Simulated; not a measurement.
# Cu2Eu2O4, r2SCAN: a self-consistent calculation at fixed positions

Program: an electronic-structure code (development build), plane waves with its own PAW datasets. The cell is strained, with displaced atoms. It was generated, and needn't be a real material.

## Input

Lengths are in Å, energies in eV and positions fractional. Keys for the starting density, mixing and convergence are left out.

```yaml
crystal:
  lattice:
    - [5.574361, 3.125687, -0.190928]
    - [-1.793619, 3.013968, -0.086778]
    - [1.776493, 0.837702, 5.488093]
  atoms:
    - { symbol: Cu, position: [0.004912, 0.964861, 0.004301] }
    - { symbol: Cu, position: [0.508534, 0.519392, 0.997172] }
    - { symbol: Eu, position: [0.009133, 0.511826, 0.514006] }
    - { symbol: Eu, position: [0.49613, 0.995812, 0.504034] }
    - { symbol: O, position: [0.388045, 0.507081, 0.319678] }
    - { symbol: O, position: [0.90082, 0.005834, 0.313582] }
    - { symbol: O, position: [0.10379, 0.022289, 0.684696] }
    - { symbol: O, position: [0.615867, 0.469065, 0.67038] }
kpoints:
  mp_grid: { grid: [3, 5, 3], shift: [0.5, 0.5, 0.0] }
magnetization:
  spin_polarized: false
scf:
  occupations: { method: fermi_dirac, width: 0.0269 }
  lower_state_search: standard
hamiltonian:
  pseudopotentials: { kind: paw }
  xc: r2scan
basis:
  ecutwfc: 500
```

## Result

- Free energy: -33090.9922 eV per cell, -4136.3740 eV per atom (its zero depends on the PAW datasets)
- Energy extrapolated to zero smearing: -33090.9922 eV per cell
- Valence electrons: 96
- k-points at the start of the run: 23
- Spin: not polarised

Electrons near each atom are the smooth valence density's integral over a sphere (radii in Å: Cu 1.40, Eu 1.40, O 0.95). The spheres may overlap, only waves up to 11 Å⁻¹ are summed, and the values aren't ionic charges.

| Atom | Electrons |
|---|---|
| Cu 1 | 19.42 |
| Cu 2 | 19.11 |
| Eu 3 | 14.92 |
| Eu 4 | 14.91 |
| O 5 | 5.79 |
| O 6 | 5.80 |
| O 7 | 5.82 |
| O 8 | 5.79 |

Long-wave Fourier components of the smooth valence density, as its integral over the cell times exp(-iG·r), in electrons:

| h k l | d, Å | Re | Im |
|---|---|---|---|
| 1 0 0 | 6.083 | 0.58 | -0.78 |
| 0 0 1 | 5.539 | -2.44 | 1.19 |
| 1 0 1 | 4.915 | -0.03 | 1.43 |
| 1 0 -1 | 3.584 | 0.65 | 1.04 |
| 0 1 0 | 3.503 | -0.19 | 4.75 |
| 2 0 1 | 3.097 | 24.5 | -0.96 |
| 1 -1 0 | 3.046 | 23.1 | -2.78 |
| 2 0 0 | 3.042 | 52.4 | -3.21 |
| 0 1 -1 | 3.030 | -1.21 | 5.76 |
| 1 1 0 | 3.025 | 24.0 | 0.73 |
| 1 -1 1 | 2.925 | 51.6 | -3.69 |
| 0 1 1 | 2.895 | 1.53 | 3.52 |
| 1 0 2 | 2.875 | -0.41 | -2.40 |
| 1 1 1 | 2.786 | 48.8 | -1.77 |

This state isn't known to be the ground state.
